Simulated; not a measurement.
# O8W4P2Cs2, PBE: a self-consistent calculation at fixed positions

Program: an electronic-structure code (development build), plane waves with its own PAW datasets. The cell is disordered. It was generated, and needn't be a real material.

## Input

Lengths are in Å, energies in eV and positions fractional. Keys for the starting density, mixing and convergence are left out.

```yaml
crystal:
  lattice:
    - [5.438006, -0.639338, 0.392031]
    - [0.688217, 8.022272, 1.611964]
    - [-1.088965, 0.468235, 6.392146]
  atoms:
    - { symbol: O, position: [0.016066, 0.680301, 0.359002] }
    - { symbol: O, position: [0.846032, 0.810251, 0.97937] }
    - { symbol: W, position: [0.831399, 0.768649, 0.625646] }
    - { symbol: W, position: [0.096586, 0.399153, 0.361053] }
    - { symbol: P, position: [0.317781, 0.785319, 0.477093] }
    - { symbol: P, position: [0.008558, 0.932954, 0.250409] }
    - { symbol: O, position: [0.922506, 0.443933, 0.666136] }
    - { symbol: O, position: [0.099105, 0.084291, 0.448467] }
    - { symbol: W, position: [0.418021, 0.481972, 0.714797] }
    - { symbol: W, position: [0.838667, 0.166194, 0.852057] }
    - { symbol: O, position: [0.397652, 0.60782, 0.2526] }
    - { symbol: O, position: [0.129912, 0.355012, 0.95021] }
    - { symbol: O, position: [0.292023, 0.515844, 0.041207] }
    - { symbol: O, position: [0.680125, 0.499106, 0.3411] }
    - { symbol: Cs, position: [0.585822, 0.151102, 0.328754] }
    - { symbol: Cs, position: [0.338491, 0.9033, 0.898926] }
kpoints:
  mp_grid: { grid: [4, 3, 3], shift: [0.5, 0.5, 0.5] }
magnetization:
  spin_polarized: false
scf:
  occupations: { method: fermi_dirac }
  lower_state_search: "off"
hamiltonian:
  pseudopotentials: { kind: paw }
  xc: pbe
basis:
  ecutwfc: 420
```

## Result

- Free energy: -58899.5078 eV per cell, -3681.2192 eV per atom (its zero depends on the PAW datasets)
- Energy extrapolated to zero smearing: -58899.2493 eV per cell
- Valence electrons: 132
- k-points at the start of the run: 18
- Spin: not polarised

Electrons near each atom are the smooth valence density's integral over a sphere (radii in Å: O 0.95, W 1.40, P 1.39, Cs 1.40). The spheres may overlap, only waves up to 11 Å⁻¹ are summed, and the values aren't ionic charges.

| Atom | Electrons |
|---|---|
| O 1 | 5.57 |
| O 2 | 5.41 |
| W 3 | 11.83 |
| W 4 | 11.77 |
| P 5 | 4.61 |
| P 6 | 4.64 |
| O 7 | 5.39 |
| O 8 | 5.49 |
| W 9 | 11.82 |
| W 10 | 11.84 |
| O 11 | 5.38 |
| O 12 | 5.44 |
| O 13 | 5.43 |
| O 14 | 5.36 |
| Cs 15 | 6.77 |
| Cs 16 | 6.76 |

Long-wave Fourier components of the smooth valence density, as its integral over the cell times exp(-iG·r), in electrons:

| h k l | d, Å | Re | Im |
|---|---|---|---|
| 0 1 0 | 7.952 | -19.5 | 2.19 |
| 0 0 1 | 6.262 | -11.5 | 3.29 |
| 0 1 1 | 5.651 | 8.68 | -2.17 |
| 1 0 0 | 5.459 | 17.6 | -2.36 |
| 1 1 0 | 4.521 | 3.33 | 10.5 |
| 1 -1 0 | 4.481 | 8.36 | 17.1 |
| 0 1 -1 | 4.414 | 6.22 | -8.09 |
| 1 0 -1 | 4.343 | 5.43 | -1.84 |
| 1 -1 -1 | 4.107 | 1.83 | 7.75 |
| 0 2 0 | 3.976 | 6.60 | 5.55 |
| 1 0 1 | 3.920 | -16.1 | -3.52 |
| 0 2 1 | 3.814 | -9.88 | -1.02 |
| 1 1 1 | 3.767 | 7.22 | 7.30 |
| 1 1 -1 | 3.572 | 6.12 | 2.55 |

This state isn't known to be the ground state.
